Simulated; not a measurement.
# Ca3SiIr, PBE: a self-consistent calculation at fixed positions

Program: an electronic-structure code (development build), plane waves with its own PAW datasets. The cell is a known structure type with other elements put in, at an estimated volume. It was generated, and needn't be a real material.

## Input

Lengths are in Å, energies in eV and positions fractional. Keys for the starting density, mixing and convergence are left out.

```yaml
crystal:
  lattice:
    - [4.802285, 0.0, 0.0]
    - [0.0, 4.802285, 0.0]
    - [0.0, 0.0, 4.802285]
  atoms:
    - { symbol: Ca, position: [0.5, 0.0, 0.0] }
    - { symbol: Ca, position: [0.0, 0.5, 0.0] }
    - { symbol: Ca, position: [0.0, 0.0, 0.5] }
    - { symbol: Si, position: [0.5, 0.5, 0.5] }
    - { symbol: Ir, position: [0.0, 0.0, 0.0] }
kpoints:
  mp_grid: { grid: [4, 4, 4], shift: [0.0, 0.0, 0.0] }
magnetization:
  spin_polarized: false
scf:
  occupations: { method: gaussian, width: 0.0184 }
  lower_state_search: "off"
hamiltonian:
  pseudopotentials: { kind: paw }
  xc: pbe
basis:
  ecutwfc: 420
```

## Result

- Free energy: -18018.8271 eV per cell, -3603.7654 eV per atom (its zero depends on the PAW datasets)
- Energy extrapolated to zero smearing: -18018.8266 eV per cell
- Valence electrons: 51
- k-points at the start of the run: 10
- Spin: not polarised

Electrons near each atom are the smooth valence density's integral over a sphere (radii in Å: Ca 1.40, Si 1.40, Ir 1.40). The spheres may overlap, only waves up to 11 Å⁻¹ are summed, and the values aren't ionic charges.

| Atom | Electrons |
|---|---|
| Ca 1 | 9.03 |
| Ca 2 | 9.03 |
| Ca 3 | 9.03 |
| Si 4 | 2.94 |
| Ir 5 | 16.74 |

Long-wave Fourier components of the smooth valence density, as its integral over the cell times exp(-iG·r), in electrons:

| h k l | d, Å | Re | Im |
|---|---|---|---|
| 0 0 1 | 4.802 | 19.0 | 0.00 |
| 0 1 0 | 4.802 | 19.0 | 0.00 |
| 1 0 0 | 4.802 | 19.0 | 0.00 |
| 0 1 1 | 3.396 | 6.60 | 0.00 |
| 0 1 -1 | 3.396 | 6.60 | 0.00 |
| 1 0 1 | 3.396 | 6.60 | 0.00 |
| 1 0 -1 | 3.396 | 6.60 | 0.00 |
| 1 1 0 | 3.396 | 6.60 | 0.00 |
| 1 -1 0 | 3.396 | 6.60 | 0.00 |
| 1 1 1 | 2.773 | -7.31 | 0.00 |
| 1 1 -1 | 2.773 | -7.31 | 0.00 |
| 1 -1 1 | 2.773 | -7.31 | 0.00 |
| 1 -1 -1 | 2.773 | -7.31 | 0.00 |
| 0 0 2 | 2.401 | 21.8 | 0.00 |

This state isn't known to be the ground state.
